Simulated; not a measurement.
# HGeSrGaScF3, a composed functional: a self-consistent calculation at fixed positions

Program: an electronic-structure code (development build), plane waves with its own PAW datasets. The cell is a stack of two films. It was generated, and needn't be a real material.

## Input

Lengths are in Å, energies in eV and positions fractional. Keys for the starting density, mixing and convergence are left out.

```yaml
crystal:
  lattice:
    - [5.215954, -0.210718, 0.057889]
    - [0.162793, -4.103069, 0.063456]
    - [0.077429, -0.109861, 7.25878]
  atoms:
    - { symbol: H, position: [0.889079, 0.01079, 0.416967] }
    - { symbol: Ge, position: [0.403239, 0.992084, 0.082743] }
    - { symbol: Sr, position: [0.001705, 0.526876, 0.241535] }
    - { symbol: Ga, position: [0.567537, 0.039788, 0.422329] }
    - { symbol: Sc, position: [0.635428, 0.301045, 0.618089] }
    - { symbol: F, position: [0.397243, 0.309823, 0.81235] }
    - { symbol: F, position: [0.895631, 0.29549, 0.834115] }
    - { symbol: F, position: [0.634283, 0.810743, 0.638017] }
kpoints:
  mp_grid: { grid: [4, 5, 3], shift: [0.5, 0.5, 0.5] }
magnetization:
  spin_polarized: false
scf:
  occupations: { method: fermi_dirac }
  lower_state_search: "off"
hamiltonian:
  pseudopotentials: { kind: paw }
  xc: { exchange: { rpbe: 0.23, rpw86: 0.77 }, correlation: pbe }
basis:
  ecutwfc: 420
```

## Result

- Free energy: -16311.1965 eV per cell, -2038.8996 eV per atom (its zero depends on the PAW datasets)
- Energy extrapolated to zero smearing: -16311.1319 eV per cell
- Valence electrons: 70
- k-points at the start of the run: 30
- Spin: not polarised

Electrons near each atom are the smooth valence density's integral over a sphere (radii in Å: H 0.66, Ge 1.40, Sr 1.40, Ga 1.40, Sc 1.40, F 0.96). The spheres may overlap, only waves up to 11 Å⁻¹ are summed, and the values aren't ionic charges.

| Atom | Electrons |
|---|---|
| H 1 | 0.71 |
| Ge 2 | 12.58 |
| Sr 3 | 8.05 |
| Ga 4 | 13.41 |
| Sc 5 | 10.83 |
| F 6 | 6.71 |
| F 7 | 6.64 |
| F 8 | 6.81 |

Long-wave Fourier components of the smooth valence density, as its integral over the cell times exp(-iG·r), in electrons:

| h k l | d, Å | Re | Im |
|---|---|---|---|
| 0 0 1 | 7.255 | -5.14 | 2.85 |
| 1 0 0 | 5.203 | -22.3 | 9.69 |
| 1 0 1 | 4.269 | -0.87 | -21.1 |
| 1 0 -1 | 4.189 | 15.8 | -12.4 |
| 0 1 0 | 4.092 | 11.9 | -14.6 |
| 0 0 2 | 3.627 | -2.02 | -4.23 |
| 0 1 1 | 3.610 | 8.75 | -8.72 |
| 0 1 -1 | 3.520 | -12.2 | 7.46 |
| 1 1 0 | 3.348 | -18.3 | 2.04 |
| 1 -1 0 | 3.099 | -22.0 | -4.22 |
| 1 1 1 | 3.084 | -1.66 | 0.12 |
| 1 0 2 | 3.004 | -12.0 | 8.48 |
| 1 1 -1 | 2.998 | -1.64 | -23.5 |
| 1 0 -2 | 2.948 | -11.4 | -8.22 |

This state isn't known to be the ground state.
